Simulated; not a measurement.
# Cs2Cr2Cl6, PBE: a self-consistent calculation at fixed positions

Program: an electronic-structure code (development build), plane waves with its own PAW datasets. The cell is strained, with displaced atoms. It was generated, and needn't be a real material.

## Input

Lengths are in Å, energies in eV and positions fractional. Keys for the starting density, mixing and convergence are left out.

```yaml
crystal:
  lattice:
    - [3.625265, 6.36369, 0.014169]
    - [-3.724122, 6.420766, -0.013419]
    - [0.023664, 0.000372, 6.126833]
  atoms:
    - { symbol: Cs, position: [0.342356, 0.322111, 0.759826] }
    - { symbol: Cs, position: [0.652188, 0.679689, 0.250316] }
    - { symbol: Cr, position: [0.988383, 0.016314, 0.990482] }
    - { symbol: Cr, position: [0.996951, 0.002003, 0.517517] }
    - { symbol: Cl, position: [0.190236, 0.656583, 0.254773] }
    - { symbol: Cl, position: [0.329701, 0.83429, 0.771365] }
    - { symbol: Cl, position: [0.170578, 0.147685, 0.282942] }
    - { symbol: Cl, position: [0.831014, 0.329249, 0.778667] }
    - { symbol: Cl, position: [0.683479, 0.153505, 0.28851] }
    - { symbol: Cl, position: [0.841422, 0.88516, 0.769355] }
kpoints:
  mp_grid: { grid: [3, 3, 3], shift: [0.5, 0.0, 0.0] }
magnetization:
  spin_polarized: false
scf:
  occupations: { method: fermi_dirac }
  lower_state_search: "off"
hamiltonian:
  pseudopotentials: { kind: paw }
  xc: pbe
basis:
  ecutwfc: 420
```

## Result

- Free energy: -24584.4548 eV per cell, -2458.4455 eV per atom (its zero depends on the PAW datasets)
- Energy extrapolated to zero smearing: -24584.2030 eV per cell
- Valence electrons: 88
- k-points at the start of the run: 14
- Spin: not polarised

Electrons near each atom are the smooth valence density's integral over a sphere (radii in Å: Cs 1.40, Cr 1.40, Cl 1.28). The spheres may overlap, only waves up to 11 Å⁻¹ are summed, and the values aren't ionic charges.

| Atom | Electrons |
|---|---|
| Cs 1 | 6.68 |
| Cs 2 | 6.68 |
| Cr 3 | 13.13 |
| Cr 4 | 13.07 |
| Cl 5 | 6.16 |
| Cl 6 | 6.20 |
| Cl 7 | 6.20 |
| Cl 8 | 6.22 |
| Cl 9 | 6.21 |
| Cl 10 | 6.33 |

Long-wave Fourier components of the smooth valence density, as its integral over the cell times exp(-iG·r), in electrons:

| h k l | d, Å | Re | Im |
|---|---|---|---|
| 0 1 0 | 6.414 | 27.6 | -2.29 |
| 1 1 0 | 6.392 | 27.9 | -0.06 |
| 1 0 0 | 6.329 | 23.4 | 0.56 |
| 0 0 1 | 6.127 | 0.19 | 2.14 |
| 0 1 -1 | 4.445 | -3.38 | -2.27 |
| 1 1 1 | 4.423 | -1.06 | 1.90 |
| 1 1 -1 | 4.423 | 1.78 | -4.12 |
| 1 0 1 | 4.417 | -0.13 | 3.59 |
| 0 1 1 | 4.416 | 1.27 | 3.53 |
| 1 0 -1 | 4.387 | 0.63 | -1.58 |
| 1 2 0 | 3.711 | 21.5 | 0.66 |
| 1 -1 0 | 3.674 | 20.0 | 4.67 |
| 2 1 0 | 3.662 | 20.5 | 2.17 |
| 0 2 0 | 3.207 | 7.64 | -2.66 |

This state isn't known to be the ground state.
